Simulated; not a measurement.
# Na3SO4F, a composed functional: a self-consistent calculation at fixed positions

Program: an electronic-structure code (development build), plane waves with its own PAW datasets. The cell is strained, with displaced atoms. It was generated, and needn't be a real material.

## Input

Lengths are in Å, energies in eV and positions fractional. Keys for the starting density, mixing and convergence are left out.

```yaml
crystal:
  lattice:
    - [4.607343, -0.065851, 0.023618]
    - [-0.210542, 4.903918, 0.113718]
    - [-0.118995, -0.042501, 4.686622]
  atoms:
    - { symbol: Na, position: [0.51038, 0.495413, 0.003029] }
    - { symbol: Na, position: [0.9974, 0.503081, 0.504961] }
    - { symbol: Na, position: [0.494043, 0.996392, 0.495074] }
    - { symbol: S, position: [0.498331, 0.505204, 0.490911] }
    - { symbol: O, position: [0.316995, 0.309881, 0.311869] }
    - { symbol: O, position: [0.677211, 0.676204, 0.321692] }
    - { symbol: O, position: [0.324475, 0.665713, 0.680014] }
    - { symbol: O, position: [0.670537, 0.32741, 0.671054] }
    - { symbol: F, position: [0.997874, 0.999168, 0.995104] }
kpoints:
  mp_grid: { grid: [4, 4, 4], shift: [0.0, 0.5, 0.0] }
magnetization:
  spin_polarized: false
scf:
  occupations: { method: fermi_dirac, width: 0.051 }
  lower_state_search: "off"
hamiltonian:
  pseudopotentials: { kind: paw }
  xc:
    exchange: { pbe: { weight: 1.0, kappa: 0.604, mu: 0.133 } }
    correlation: pbe
basis:
  ecutwfc: 420
```

## Result

- Free energy: -8342.8546 eV per cell, -926.9838 eV per atom (its zero depends on the PAW datasets)
- Energy extrapolated to zero smearing: -8342.8546 eV per cell
- Valence electrons: 64
- k-points at the start of the run: 32
- Spin: not polarised

Electrons near each atom are the smooth valence density's integral over a sphere (radii in Å: Na 1.40, S 1.32, O 0.95, F 0.96). The spheres may overlap, only waves up to 11 Å⁻¹ are summed, and the values aren't ionic charges.

| Atom | Electrons |
|---|---|
| Na 1 | 9.90 |
| Na 2 | 9.98 |
| Na 3 | 9.44 |
| S 4 | 11.09 |
| O 5 | 6.01 |
| O 6 | 6.17 |
| O 7 | 6.07 |
| O 8 | 6.09 |
| F 9 | 6.62 |

Long-wave Fourier components of the smooth valence density, as its integral over the cell times exp(-iG·r), in electrons:

| h k l | d, Å | Re | Im |
|---|---|---|---|
| 0 1 0 | 4.901 | -14.8 | -0.09 |
| 0 0 1 | 4.687 | -14.2 | -0.33 |
| 1 0 0 | 4.599 | -14.4 | 0.21 |
| 1 -1 0 | 3.453 | 6.24 | -1.07 |
| 0 1 1 | 3.411 | 5.27 | -1.03 |
| 0 1 -1 | 3.364 | 5.75 | 0.11 |
| 1 0 -1 | 3.315 | 5.38 | -0.33 |
| 1 1 0 | 3.263 | 4.95 | -0.61 |
| 1 0 1 | 3.252 | 5.21 | 0.94 |
| 1 -1 -1 | 2.813 | 21.7 | 12.2 |
| 1 -1 1 | 2.748 | 20.9 | -12.1 |
| 1 1 -1 | 2.683 | 21.3 | -11.9 |
| 1 1 1 | 2.672 | 20.3 | 12.8 |
| 0 2 0 | 2.451 | 15.5 | -0.26 |

This state isn't known to be the ground state.
